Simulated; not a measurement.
# O2Ca6H4, PBEsol: a self-consistent calculation at fixed positions

Program: an electronic-structure code (development build), plane waves with its own PAW datasets. The cell is a known structure type with other elements put in, at an estimated volume. It was generated, and needn't be a real material.

## Input

Lengths are in Å, energies in eV and positions fractional. Keys for the starting density, mixing and convergence are left out.

```yaml
crystal:
  lattice:
    - [4.185719, 5.372071, 0.0]
    - [4.185719, -5.372071, 0.0]
    - [0.0, 0.0, -4.92254]
  atoms:
    - { symbol: O, position: [0.69275, 0.30725, 0.75] }
    - { symbol: O, position: [0.30725, 0.69275, 0.25] }
    - { symbol: Ca, position: [0.1099, 0.8901, 0.75] }
    - { symbol: Ca, position: [0.8901, 0.1099, 0.25] }
    - { symbol: Ca, position: [0.591, 0.8142, 0.75] }
    - { symbol: Ca, position: [0.409, 0.1858, 0.25] }
    - { symbol: Ca, position: [0.8142, 0.591, 0.25] }
    - { symbol: Ca, position: [0.1858, 0.409, 0.75] }
    - { symbol: H, position: [0.149, 0.149, 0.0] }
    - { symbol: H, position: [0.851, 0.851, 0.5] }
    - { symbol: H, position: [0.851, 0.851, 0.0] }
    - { symbol: H, position: [0.149, 0.149, 0.5] }
kpoints:
  mp_grid: { grid: [3, 3, 4], shift: [0.5, 0.5, 0.0] }
magnetization:
  spin_polarized: false
scf:
  occupations: { method: gaussian, width: 0.0314 }
  lower_state_search: "off"
hamiltonian:
  pseudopotentials: { kind: paw }
  xc: pbesol
basis:
  ecutwfc: 420
```

## Result

- Free energy: -11946.9414 eV per cell, -995.5784 eV per atom (its zero depends on the PAW datasets)
- Energy extrapolated to zero smearing: -11946.9389 eV per cell
- Valence electrons: 76
- k-points at the start of the run: 12
- Spin: not polarised

Electrons near each atom are the smooth valence density's integral over a sphere (radii in Å: O 0.95, Ca 1.40, H 0.66). The spheres may overlap, only waves up to 11 Å⁻¹ are summed, and the values aren't ionic charges.

| Atom | Electrons |
|---|---|
| O 1 | 5.31 |
| O 2 | 5.31 |
| Ca 3 | 8.62 |
| Ca 4 | 8.62 |
| Ca 5 | 8.45 |
| Ca 6 | 8.45 |
| Ca 7 | 8.45 |
| Ca 8 | 8.45 |
| H 9 | 0.71 |
| H 10 | 0.71 |
| H 11 | 0.71 |
| H 12 | 0.71 |

Long-wave Fourier components of the smooth valence density, as its integral over the cell times exp(-iG·r), in electrons:

| h k l | d, Å | Re | Im |
|---|---|---|---|
| 0 1 0 | 6.604 | 3.81 | 0.00 |
| 1 0 0 | 6.604 | 3.81 | 0.00 |
| 1 -1 0 | 5.372 | 3.71 | 0.00 |
| 1 1 0 | 4.186 | 0.36 | 0.00 |
| 0 1 1 | 3.947 | -3.96 | 0.00 |
| 0 1 -1 | 3.947 | 3.96 | 0.00 |
| 1 0 1 | 3.947 | 3.96 | 0.00 |
| 1 0 -1 | 3.947 | -3.96 | 0.00 |
| 1 -1 1 | 3.629 | -5.85 | 0.00 |
| 1 -1 -1 | 3.629 | 5.85 | 0.00 |
| 0 2 0 | 3.302 | -9.28 | 0.00 |
| 2 0 0 | 3.302 | -9.28 | 0.00 |
| 1 -2 0 | 3.293 | 8.32 | 0.00 |
| 2 -1 0 | 3.293 | 8.32 | 0.00 |

This state isn't known to be the ground state.
